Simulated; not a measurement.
# B, a composed functional: a self-consistent calculation at fixed positions

Program: an electronic-structure code (development build), plane waves with its own PAW datasets. The system is an isolated atom, molecule or cluster in a periodic box.

## Input

Lengths are in Å, energies in eV and positions fractional. Keys for the starting density, mixing and convergence are left out.

```yaml
crystal:
  lattice:
    - [8.833205, 0.0, 0.0]
    - [0.0, 8.888616, 0.0]
    - [0.0, 0.0, 8.847069]
  atoms:
    - { symbol: B, position: [0.5, 0.5, 0.5], spin: 1.0 }
kpoints:
  mp_grid: { grid: [1, 1, 1], shift: [0.0, 0.0, 0.0] }
magnetization:
  spin_polarized: true
scf:
  occupations: { method: methfessel_paxton, width: 0.0318 }
hamiltonian:
  pseudopotentials: { kind: paw }
  xc: { exchange: slater, correlation: lda }
basis:
  ecutwfc: 420
```

## Result

- Free energy: -142.6198 eV per cell, -142.6198 eV per atom (its zero depends on the PAW datasets)
- Energy extrapolated to zero smearing: -142.6198 eV per cell
- Valence electrons: 3
- k-points at the start of the run: 1 (the crystal's symmetry wasn't imposed)
- Spin: collinear
- Total spin moment of the cell: about 1.0 μB

Electrons near each atom are the smooth valence density's integral over a sphere (radii in Å: B 1.15). The spheres may overlap, only waves up to 11 Å⁻¹ are summed, and the values aren't ionic charges. The spin moments are the program's own, from other spheres that don't overlap.

| Atom | Electrons | Spin moment, μB |
|---|---|---|
| B 1 | 1.87 | 1.00 |

Long-wave Fourier components of the smooth valence density, as its integral over the cell times exp(-iG·r), in electrons:

| h k l | d, Å | Re | Im |
|---|---|---|---|
| 0 1 0 | 8.889 | -2.65 | 0.00 |
| 0 0 1 | 8.847 | -2.66 | 0.00 |
| 1 0 0 | 8.833 | -2.66 | 0.00 |
| 0 1 1 | 6.271 | 2.27 | 0.00 |
| 0 1 -1 | 6.271 | 2.45 | 0.00 |
| 1 1 0 | 6.266 | 2.28 | 0.00 |
| 1 -1 0 | 6.266 | 2.45 | 0.00 |
| 1 0 1 | 6.251 | 2.28 | 0.00 |
| 1 0 -1 | 6.251 | 2.45 | 0.00 |
| 1 1 1 | 5.113 | -1.88 | 0.00 |
| 1 1 -1 | 5.113 | -2.18 | 0.00 |
| 1 -1 1 | 5.113 | -2.19 | 0.00 |
| 1 -1 -1 | 5.113 | -2.18 | 0.00 |
| 0 2 0 | 4.444 | 1.88 | 0.00 |

This state isn't known to be the ground state.
